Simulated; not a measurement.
# H5Sm, PBE: a self-consistent calculation at fixed positions

Program: an electronic-structure code (development build), plane waves with its own PAW datasets. The cell is a known structure type with other elements put in, then strained and with its atoms displaced. It was generated, and needn't be a real material.

## Input

Lengths are in Å, energies in eV and positions fractional. Keys for the starting density, mixing and convergence are left out.

```yaml
crystal:
  lattice:
    - [4.531236, 0.00925, -0.050364]
    - [-2.257607, 3.891966, 0.014548]
    - [-0.040126, -0.009783, 3.614915]
  atoms:
    - { symbol: H, position: [0.515011, 0.963866, 0.507649] }
    - { symbol: H, position: [0.47521, 0.438269, 0.546363] }
    - { symbol: H, position: [0.945578, 0.553729, 0.4597] }
    - { symbol: Sm, position: [0.00899, 0.996728, 0.092017] }
    - { symbol: H, position: [0.299541, 0.634946, 0.973315] }
    - { symbol: H, position: [0.650086, 0.263223, 0.951789] }
kpoints:
  mp_grid: { grid: [5, 5, 5], shift: [0.5, 0.5, 0.0] }
magnetization:
  spin_polarized: false
scf:
  occupations: { method: fermi_dirac }
  lower_state_search: "off"
hamiltonian:
  pseudopotentials: { kind: paw }
  xc: pbe
basis:
  ecutwfc: 420
```

## Result

- Free energy: -8315.9772 eV per cell, -1385.9962 eV per atom (its zero depends on the PAW datasets)
- Energy extrapolated to zero smearing: -8315.6087 eV per cell
- Valence electrons: 21
- k-points at the start of the run: 63
- Spin: not polarised

Electrons near each atom are the smooth valence density's integral over a sphere (radii in Å: H 0.66, Sm 1.40). The spheres may overlap, only waves up to 11 Å⁻¹ are summed, and the values aren't ionic charges.

| Atom | Electrons |
|---|---|
| H 1 | 0.49 |
| H 2 | 0.50 |
| H 3 | 0.53 |
| Sm 4 | 13.53 |
| H 5 | 0.53 |
| H 6 | 0.52 |

Long-wave Fourier components of the smooth valence density, as its integral over the cell times exp(-iG·r), in electrons:

| h k l | d, Å | Re | Im |
|---|---|---|---|
| 1 0 0 | 3.924 | 9.10 | -0.53 |
| 1 -1 0 | 3.910 | 8.92 | -1.11 |
| 0 1 0 | 3.897 | 9.26 | 0.21 |
| 0 0 1 | 3.614 | 7.73 | -5.18 |
| 1 0 -1 | 2.688 | 6.71 | 4.05 |
| 1 -1 -1 | 2.676 | 6.50 | 4.10 |
| 0 1 -1 | 2.657 | 6.14 | 4.05 |
| 0 1 1 | 2.643 | 6.74 | -4.38 |
| 1 -1 1 | 2.632 | 5.63 | -4.01 |
| 1 0 1 | 2.630 | 6.18 | -5.20 |
| 2 -1 0 | 2.265 | 6.85 | -1.48 |
| 1 1 0 | 2.257 | 6.49 | 0.52 |
| 1 -2 0 | 2.250 | 6.41 | -0.09 |
| 2 0 0 | 1.962 | 5.48 | -0.42 |

This state isn't known to be the ground state.
